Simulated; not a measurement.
# NbO6ErK2, r2SCAN: a self-consistent calculation at fixed positions

Program: an electronic-structure code (development build), plane waves with its own PAW datasets. The cell is a known structure type with other elements put in, at an estimated volume. It was generated, and needn't be a real material.

## Input

Lengths are in Å, energies in eV and positions fractional. Keys for the starting density, mixing and convergence are left out.

```yaml
crystal:
  lattice:
    - [0.0, 5.86716, 0.0]
    - [5.86716, 0.0, 0.0]
    - [2.93358, 2.93358, -4.166683]
  atoms:
    - { symbol: Nb, position: [0.5, 0.5, 0.0] }
    - { symbol: O, position: [0.269, 0.269, 0.462] }
    - { symbol: O, position: [0.731, 0.731, 0.538] }
    - { symbol: Er, position: [0.0, 0.0, 0.0] }
    - { symbol: O, position: [0.3, 0.242, 0.0] }
    - { symbol: O, position: [0.242, 0.7, 0.0] }
    - { symbol: O, position: [0.7, 0.758, 0.0] }
    - { symbol: O, position: [0.758, 0.3, 0.0] }
    - { symbol: K, position: [0.75, 0.25, 0.5] }
    - { symbol: K, position: [0.25, 0.75, 0.5] }
kpoints:
  mp_grid: { grid: [4, 4, 4], shift: [0.0, 0.0, 0.0] }
magnetization:
  spin_polarized: false
scf:
  occupations: { method: fermi_dirac }
  lower_state_search: standard
hamiltonian:
  pseudopotentials: { kind: paw }
  xc: r2scan
total_charge: -1
basis:
  ecutwfc: 500
```

## Result

- Free energy: -23157.4366 eV per cell, -2315.7437 eV per atom (its zero depends on the PAW datasets)
- Energy extrapolated to zero smearing: -23157.2287 eV per cell
- Valence electrons: 90
- k-points at the start of the run: 36 (the crystal's symmetry wasn't imposed)
- Spin: not polarised

Electrons near each atom are the smooth valence density's integral over a sphere (radii in Å: Nb 1.40, O 0.95, Er 1.40, K 1.40). The spheres may overlap, only waves up to 11 Å⁻¹ are summed, and the values aren't ionic charges.

| Atom | Electrons |
|---|---|
| Nb 1 | 12.66 |
| O 2 | 5.76 |
| O 3 | 5.76 |
| Er 4 | 20.09 |
| O 5 | 5.76 |
| O 6 | 5.76 |
| O 7 | 5.76 |
| O 8 | 5.76 |
| K 9 | 7.90 |
| K 10 | 7.90 |

Long-wave Fourier components of the smooth valence density, as its integral over the cell times exp(-iG·r), in electrons:

| h k l | d, Å | Re | Im |
|---|---|---|---|
| 0 1 0 | 4.797 | 4.35 | 0.00 |
| 0 1 1 | 4.797 | 4.34 | 0.00 |
| 1 0 0 | 4.797 | 4.34 | 0.00 |
| 1 0 1 | 4.797 | 4.34 | 0.00 |
| 0 0 1 | 4.167 | 24.0 | 0.00 |
| 1 1 1 | 4.149 | 23.3 | 0.00 |
| 1 -1 0 | 4.149 | 23.3 | 0.00 |
| 1 1 0 | 2.940 | 21.6 | 0.00 |
| 1 1 2 | 2.940 | 21.5 | 0.00 |
| 1 -1 1 | 2.940 | 21.6 | 0.00 |
| 1 -1 -1 | 2.940 | 21.5 | 0.00 |
| 0 2 1 | 2.934 | 23.3 | 0.00 |
| 2 0 1 | 2.934 | 23.3 | 0.00 |
| 0 1 2 | 2.511 | 8.07 | 0.00 |

This state isn't known to be the ground state.
